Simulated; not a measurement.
# Ce12Al4, a composed functional: a self-consistent calculation at fixed positions

Program: an electronic-structure code (development build), plane waves with its own PAW datasets. The cell matches entry 1522358 of the Crystallography Open Database, at 1.000 times its volume per atom.

## Input

Lengths are in Å, energies in eV and positions fractional. Keys for the starting density, mixing and convergence are left out.

```yaml
crystal:
  lattice:
    - [12.458, 0.0, 0.0]
    - [0.0, 5.336, 0.0]
    - [0.03702, 0.0, 6.8419]
  atoms:
    - { symbol: Ce, position: [0.652, 0.25, 0.495] }
    - { symbol: Ce, position: [0.348, 0.75, 0.505] }
    - { symbol: Ce, position: [0.19, 0.25, 0.044] }
    - { symbol: Ce, position: [0.81, 0.75, 0.956] }
    - { symbol: Ce, position: [0.435, 0.25, 0.791] }
    - { symbol: Ce, position: [0.565, 0.75, 0.209] }
    - { symbol: Al, position: [0.158, 0.25, 0.5] }
    - { symbol: Al, position: [0.842, 0.75, 0.5] }
    - { symbol: Ce, position: [0.937, 0.25, 0.218] }
    - { symbol: Ce, position: [0.063, 0.75, 0.782] }
    - { symbol: Al, position: [0.69, 0.25, 0.95] }
    - { symbol: Al, position: [0.31, 0.75, 0.05] }
    - { symbol: Ce, position: [0.402, 0.25, 0.265] }
    - { symbol: Ce, position: [0.598, 0.75, 0.735] }
    - { symbol: Ce, position: [0.929, 0.25, 0.736] }
    - { symbol: Ce, position: [0.071, 0.75, 0.264] }
kpoints:
  mp_grid: { grid: [2, 4, 3], shift: [0.5, 0.5, 0.0] }
magnetization:
  spin_polarized: false
scf:
  occupations: { method: fermi_dirac }
  lower_state_search: "off"
hamiltonian:
  pseudopotentials: { kind: paw }
  xc: { exchange: b88, correlation: pbe }
basis:
  ecutwfc: 420
```

## Result

- Free energy: -81369.5762 eV per cell, -5085.5985 eV per atom (its zero depends on the PAW datasets)
- Energy extrapolated to zero smearing: -81368.4779 eV per cell
- Valence electrons: 156
- k-points at the start of the run: 6
- Spin: not polarised

Electrons near each atom are the smooth valence density's integral over a sphere (radii in Å: Ce 1.40, Al 1.40). The spheres may overlap, only waves up to 11 Å⁻¹ are summed, and the values aren't ionic charges.

| Atom | Electrons |
|---|---|
| Ce 1 | 9.44 |
| Ce 2 | 9.44 |
| Ce 3 | 9.50 |
| Ce 4 | 9.50 |
| Ce 5 | 9.44 |
| Ce 6 | 9.44 |
| Al 7 | 1.90 |
| Al 8 | 1.90 |
| Ce 9 | 9.46 |
| Ce 10 | 9.46 |
| Al 11 | 2.00 |
| Al 12 | 2.00 |
| Ce 13 | 9.56 |
| Ce 14 | 9.56 |
| Ce 15 | 9.48 |
| Ce 16 | 9.48 |

Long-wave Fourier components of the smooth valence density, as its integral over the cell times exp(-iG·r), in electrons:

| h k l | d, Å | Re | Im |
|---|---|---|---|
| 1 0 0 | 12.458 | -1.69 | 0.00 |
| 0 0 1 | 6.842 | 4.43 | 0.00 |
| 2 0 0 | 6.229 | 19.4 | 0.00 |
| 1 0 1 | 6.011 | 2.42 | 0.00 |
| 1 0 -1 | 5.983 | 22.6 | 0.00 |
| 1 1 0 | 4.905 | -4.25 | 0.00 |
| 1 -1 0 | 4.905 | 4.25 | 0.00 |
| 2 0 1 | 4.619 | -3.35 | 0.00 |
| 2 0 -1 | 4.594 | -2.98 | 0.00 |
| 0 1 1 | 4.208 | -3.70 | 0.00 |
| 0 1 -1 | 4.208 | 3.70 | 0.00 |
| 3 0 0 | 4.153 | 8.40 | 0.00 |
| 2 1 0 | 4.052 | 16.9 | 0.00 |
| 2 -1 0 | 4.052 | -16.9 | 0.00 |

This state isn't known to be the ground state.
